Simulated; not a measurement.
# Th, PBE: a self-consistent calculation at fixed positions

Program: an electronic-structure code (development build), plane waves with its own PAW datasets. The cell is a known structure type with other elements put in, at an estimated volume. It was generated, and needn't be a real material.

## Input

Lengths are in Å, energies in eV and positions fractional. Keys for the starting density, mixing and convergence are left out.

```yaml
crystal:
  lattice:
    - [0.0, 2.986947, 2.986947]
    - [2.986947, 0.0, 2.986947]
    - [2.986947, 2.986947, 0.0]
  atoms:
    - { symbol: Th, position: [0.0, 0.0, 0.0] }
kpoints:
  mp_grid: { grid: [5, 5, 5], shift: [0.0, 0.0, 0.0] }
magnetization:
  spin_polarized: false
scf:
  occupations: { method: cold, width: 0.0193 }
  lower_state_search: "off"
hamiltonian:
  pseudopotentials: { kind: paw }
  xc: pbe
basis:
  ecutwfc: 420
```

## Result

- Free energy: -13232.5295 eV per cell, -13232.5295 eV per atom (its zero depends on the PAW datasets)
- Energy extrapolated to zero smearing: -13232.5293 eV per cell
- Valence electrons: 12
- k-points at the start of the run: 10
- Spin: not polarised

Electrons near each atom are the smooth valence density's integral over a sphere (radii in Å: Th 1.40). The spheres may overlap, only waves up to 11 Å⁻¹ are summed, and the values aren't ionic charges.

| Atom | Electrons |
|---|---|
| Th 1 | 8.33 |

Long-wave Fourier components of the smooth valence density, as its integral over the cell times exp(-iG·r), in electrons:

| h k l | d, Å | Re | Im |
|---|---|---|---|
| 0 0 1 | 3.449 | 4.74 | 0.00 |
| 0 1 0 | 3.449 | 4.74 | 0.00 |
| 1 0 0 | 3.449 | 4.74 | 0.00 |
| 1 1 1 | 3.449 | 4.74 | 0.00 |
| 0 1 1 | 2.987 | 3.64 | 0.00 |
| 1 0 1 | 2.987 | 3.64 | 0.00 |
| 1 1 0 | 2.987 | 3.64 | 0.00 |
| 0 1 -1 | 2.112 | 1.47 | 0.00 |
| 1 0 -1 | 2.112 | 1.47 | 0.00 |
| 1 1 2 | 2.112 | 1.47 | 0.00 |
| 1 2 1 | 2.112 | 1.47 | 0.00 |
| 1 -1 0 | 2.112 | 1.47 | 0.00 |
| 2 1 1 | 2.112 | 1.47 | 0.00 |
| 0 1 2 | 1.801 | 0.51 | 0.00 |

This state isn't known to be the ground state.
